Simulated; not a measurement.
# Bi2Sb2O8Te, a composed functional: a self-consistent calculation at fixed positions

Program: an electronic-structure code (development build), plane waves with its own PAW datasets. The cell is a crystal's, with a point defect. It was generated, and needn't be a real material.

## Input

Lengths are in Å, energies in eV and positions fractional. Keys for the starting density, mixing and convergence are left out.

```yaml
crystal:
  lattice:
    - [-0.201985, 5.416767, -0.069349]
    - [5.68644, -0.225726, 0.161515]
    - [-1.927759, 2.856549, -6.243983]
  atoms:
    - { symbol: Bi, position: [0.751977, 0.757467, 0.508919] }
    - { symbol: Bi, position: [0.234739, 0.237677, 0.491111] }
    - { symbol: Sb, position: [0.00921, 0.006035, 0.002833] }
    - { symbol: Sb, position: [0.500767, 0.494938, 0.99305] }
    - { symbol: O, position: [0.999509, 0.963777, 0.706444] }
    - { symbol: O, position: [0.193901, 0.524224, 0.298083] }
    - { symbol: O, position: [0.005783, 0.023632, 0.309137] }
    - { symbol: O, position: [0.819044, 0.460305, 0.676787] }
    - { symbol: O, position: [0.373235, 0.178727, 0.870129] }
    - { symbol: O, position: [0.732961, 0.317808, 0.118859] }
    - { symbol: O, position: [0.644003, 0.810344, 0.120488] }
    - { symbol: O, position: [0.267553, 0.696519, 0.881293] }
    - { symbol: Te, position: [0.008277, 0.613388, 0.061585] }
kpoints:
  mp_grid: { grid: [4, 4, 3], shift: [0.0, 0.0, 0.5] }
magnetization:
  spin_polarized: false
scf:
  occupations: { method: cold, width: 0.0186 }
  lower_state_search: "off"
hamiltonian:
  pseudopotentials: { kind: paw }
  xc: { exchange: r2scan, correlation: pbesol }
basis:
  ecutwfc: 500
```

## Result

- Free energy: -49414.0467 eV per cell, -3801.0805 eV per atom (its zero depends on the PAW datasets)
- Energy extrapolated to zero smearing: -49414.0467 eV per cell
- Valence electrons: 124
- k-points at the start of the run: 26
- Spin: not polarised

Electrons near each atom are the smooth valence density's integral over a sphere (radii in Å: Bi 1.40, Sb 1.40, O 0.95, Te 1.40). The spheres may overlap, only waves up to 11 Å⁻¹ are summed, and the values aren't ionic charges.

| Atom | Electrons |
|---|---|
| Bi 1 | 12.59 |
| Bi 2 | 12.53 |
| Sb 3 | 13.54 |
| Sb 4 | 13.53 |
| O 5 | 5.66 |
| O 6 | 5.68 |
| O 7 | 5.73 |
| O 8 | 5.63 |
| O 9 | 5.75 |
| O 10 | 5.72 |
| O 11 | 5.77 |
| O 12 | 6.17 |
| Te 13 | 15.69 |

Long-wave Fourier components of the smooth valence density, as its integral over the cell times exp(-iG·r), in electrons:

| h k l | d, Å | Re | Im |
|---|---|---|---|
| 0 0 1 | 6.154 | 21.7 | -4.72 |
| 0 1 0 | 5.401 | -8.03 | 7.88 |
| 1 0 1 | 4.990 | 1.52 | -7.04 |
| 1 0 0 | 4.906 | 20.6 | -1.09 |
| 0 1 -1 | 4.869 | -11.6 | 3.33 |
| 1 -1 1 | 4.061 | -1.48 | -4.85 |
| 1 1 0 | 3.750 | 1.53 | 5.87 |
| 0 1 1 | 3.553 | -5.91 | 9.87 |
| 1 -1 0 | 3.524 | 29.0 | -7.40 |
| 1 1 1 | 3.366 | 32.9 | 10.5 |
| 1 0 2 | 3.304 | 21.9 | -7.78 |
| 1 -1 2 | 3.269 | 19.0 | 2.35 |
| 1 0 -1 | 3.232 | -3.14 | 3.28 |
| 0 1 -2 | 3.118 | -11.0 | -2.31 |

This state isn't known to be the ground state.
